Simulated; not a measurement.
# Ce, PBE0: a self-consistent calculation at fixed positions

Program: an electronic-structure code (development build), plane waves with its own PAW datasets. The system is an isolated atom, molecule or cluster in a periodic box.

## Input

Lengths are in Å, energies in eV and positions fractional. Keys for the starting density, mixing and convergence are left out.

```yaml
crystal:
  lattice:
    - [9.287953, 0.0, 0.0]
    - [0.0, 9.287953, 0.0]
    - [0.0, 0.0, 9.287953]
  atoms:
    - { symbol: Ce, position: [0.5, 0.5, 0.5], spin: 2.0 }
kpoints:
  mp_grid: { grid: [1, 1, 1], shift: [0, 0, 0] }
magnetization:
  spin_polarized: true
scf:
  occupations: { method: gaussian, width: 0.0852 }
hamiltonian:
  pseudopotentials: { kind: paw }
  xc: pbe0
basis:
  ecutwfc: 420
```

## Result

- Free energy: -6574.0799 eV per cell, -6574.0799 eV per atom (its zero depends on the PAW datasets)
- Energy extrapolated to zero smearing: -6574.0799 eV per cell
- Valence electrons: 12
- k-points at the start of the run: 1
- Spin: collinear
- Total spin moment of the cell: about 2.0 μB

Electrons near each atom are the smooth valence density's integral over a sphere (radii in Å: Ce 1.40). The spheres may overlap, only waves up to 11 Å⁻¹ are summed, and the values aren't ionic charges. The spin moments are the program's own, from other spheres that don't overlap.

| Atom | Electrons | Spin moment, μB |
|---|---|---|
| Ce 1 | 9.23 | 2.00 |

Long-wave Fourier components of the smooth valence density, as its integral over the cell times exp(-iG·r), in electrons:

| h k l | d, Å | Re | Im |
|---|---|---|---|
| 0 0 1 | 9.288 | -10.4 | 0.00 |
| 0 1 0 | 9.288 | -10.4 | 0.00 |
| 1 0 0 | 9.288 | -10.4 | 0.00 |
| 0 1 1 | 6.568 | 9.26 | 0.00 |
| 0 1 -1 | 6.568 | 9.26 | 0.00 |
| 1 0 1 | 6.568 | 9.25 | 0.00 |
| 1 0 -1 | 6.568 | 9.25 | 0.00 |
| 1 1 0 | 6.568 | 9.25 | -0.01 |
| 1 -1 0 | 6.568 | 9.27 | -0.01 |
| 1 1 1 | 5.362 | -8.30 | 0.01 |
| 1 1 -1 | 5.362 | -8.31 | 0.01 |
| 1 -1 1 | 5.362 | -8.31 | 0.01 |
| 1 -1 -1 | 5.362 | -8.31 | 0.01 |
| 0 0 2 | 4.644 | 7.61 | 0.00 |

A later search on this cell and these settings reached a state 18 meV per atom lower, so the state above isn't the ground state.
